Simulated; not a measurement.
# Ba4Yb2Re2O12, PBE: a self-consistent calculation at fixed positions

Program: an electronic-structure code (development build), plane waves with its own PAW datasets. The cell is a slab in vacuum. It was generated, and needn't be a real material.

## Input

Lengths are in Å, energies in eV and positions fractional. Keys for the starting density, mixing and convergence are left out.

```yaml
crystal:
  lattice:
    - [5.886186, 0.0, 0.0]
    - [2.908143, -5.05842, 0.0]
    - [0.0, 0.0, 17.489704]
  atoms:
    - { symbol: Ba, position: [0.398158, 0.330343, 0.104596] }
    - { symbol: Ba, position: [0.683768, 0.714362, 0.376965] }
    - { symbol: Ba, position: [0.082006, 0.033836, 0.238252] }
    - { symbol: Ba, position: [0.394495, 0.372345, 0.515297] }
    - { symbol: Yb, position: [0.705823, 0.723907, 0.172236], spin: 1.0 }
    - { symbol: Yb, position: [0.052782, 0.027607, 0.442381], spin: 1.0 }
    - { symbol: Re, position: [0.04242, 0.047643, 0.030392], spin: 2.0 }
    - { symbol: Re, position: [0.360932, 0.38157, 0.311612], spin: 2.0 }
    - { symbol: O, position: [0.373633, 0.859541, 0.099603] }
    - { symbol: O, position: [0.71751, 0.208934, 0.367152] }
    - { symbol: O, position: [0.866986, 0.398372, 0.096931] }
    - { symbol: O, position: [0.207265, 0.702219, 0.377225] }
    - { symbol: O, position: [0.046822, 0.546502, 0.245676] }
    - { symbol: O, position: [0.372854, 0.888322, 0.507737] }
    - { symbol: O, position: [0.555923, 0.028861, 0.240704] }
    - { symbol: O, position: [0.883639, 0.368327, 0.521191] }
    - { symbol: O, position: [0.568646, 0.523022, 0.237192] }
    - { symbol: O, position: [0.88511, 0.865346, 0.514043] }
    - { symbol: O, position: [0.884116, 0.860815, 0.101887] }
    - { symbol: O, position: [0.221474, 0.208018, 0.386414] }
kpoints:
  mp_grid: { grid: [4, 4, 1], shift: [0.0, 0.5, 0.0] }
magnetization:
  spin_polarized: true
scf:
  occupations: { method: fermi_dirac, width: 0.0323 }
hamiltonian:
  pseudopotentials: { kind: paw }
  xc: pbe
basis:
  ecutwfc: 420
```

## Result

- Free energy: -79938.6979 eV per cell, -3996.9349 eV per atom (its zero depends on the PAW datasets)
- Energy extrapolated to zero smearing: -79938.6725 eV per cell
- Valence electrons: 190
- k-points at the start of the run: 8
- Spin: collinear
- Total spin moment of the cell: about 5.0 μB

Electrons near each atom are the smooth valence density's integral over a sphere (radii in Å: Ba 1.40, Yb 1.40, Re 1.40, O 0.95). The spheres may overlap, only waves up to 11 Å⁻¹ are summed, and the values aren't ionic charges. The spin moments are the program's own, from other spheres that don't overlap.

| Atom | Electrons | Spin moment, μB |
|---|---|---|
| Ba 1 | 7.36 | 0.02 |
| Ba 2 | 7.39 | 0.00 |
| Ba 3 | 7.39 | 0.00 |
| Ba 4 | 7.33 | -0.01 |
| Yb 5 | 22.94 | -0.59 |
| Yb 6 | 22.89 | 0.87 |
| Re 7 | 13.25 | 1.75 |
| Re 8 | 13.74 | -0.63 |
| O 9 | 5.63 | 0.10 |
| O 10 | 5.66 | 0.02 |
| O 11 | 5.59 | 0.07 |
| O 12 | 5.74 | -0.03 |
| O 13 | 5.70 | -0.05 |
| O 14 | 5.54 | 0.48 |
| O 15 | 5.73 | -0.03 |
| O 16 | 5.41 | 0.71 |
| O 17 | 5.66 | -0.03 |
| O 18 | 5.47 | 0.58 |
| O 19 | 5.64 | 0.07 |
| O 20 | 5.69 | -0.01 |

Long-wave Fourier components of the smooth valence density, as the integral over the cell of the density times exp(-iG·r), in electrons:

| h k l | d, Å | Re | Im |
|---|---|---|---|
| 0 0 1 | 17.490 | -25.5 | -106 |
| 0 0 2 | 8.745 | 15.4 | -6.39 |
| 0 0 3 | 5.830 | -28.5 | -28.3 |
| 1 0 0 | 5.103 | 15.1 | 0.66 |
| 1 1 0 | 5.072 | 7.38 | -14.0 |
| 0 1 0 | 5.058 | 19.5 | 5.04 |
| 1 0 1 | 4.899 | -0.22 | 20.7 |
| 1 0 -1 | 4.899 | -12.5 | 12.0 |
| 1 1 1 | 4.872 | -17.9 | 3.84 |
| 1 1 -1 | 4.872 | -12.7 | -14.2 |
| 0 1 1 | 4.859 | 3.29 | 12.8 |
| 0 1 -1 | 4.859 | -15.4 | 11.4 |
| 1 0 2 | 4.407 | 56.5 | -5.56 |
| 1 0 -2 | 4.407 | 6.04 | -20.3 |

A later search on this cell and these settings reached a state 1.3 meV per atom lower, so the state above isn't the ground state.
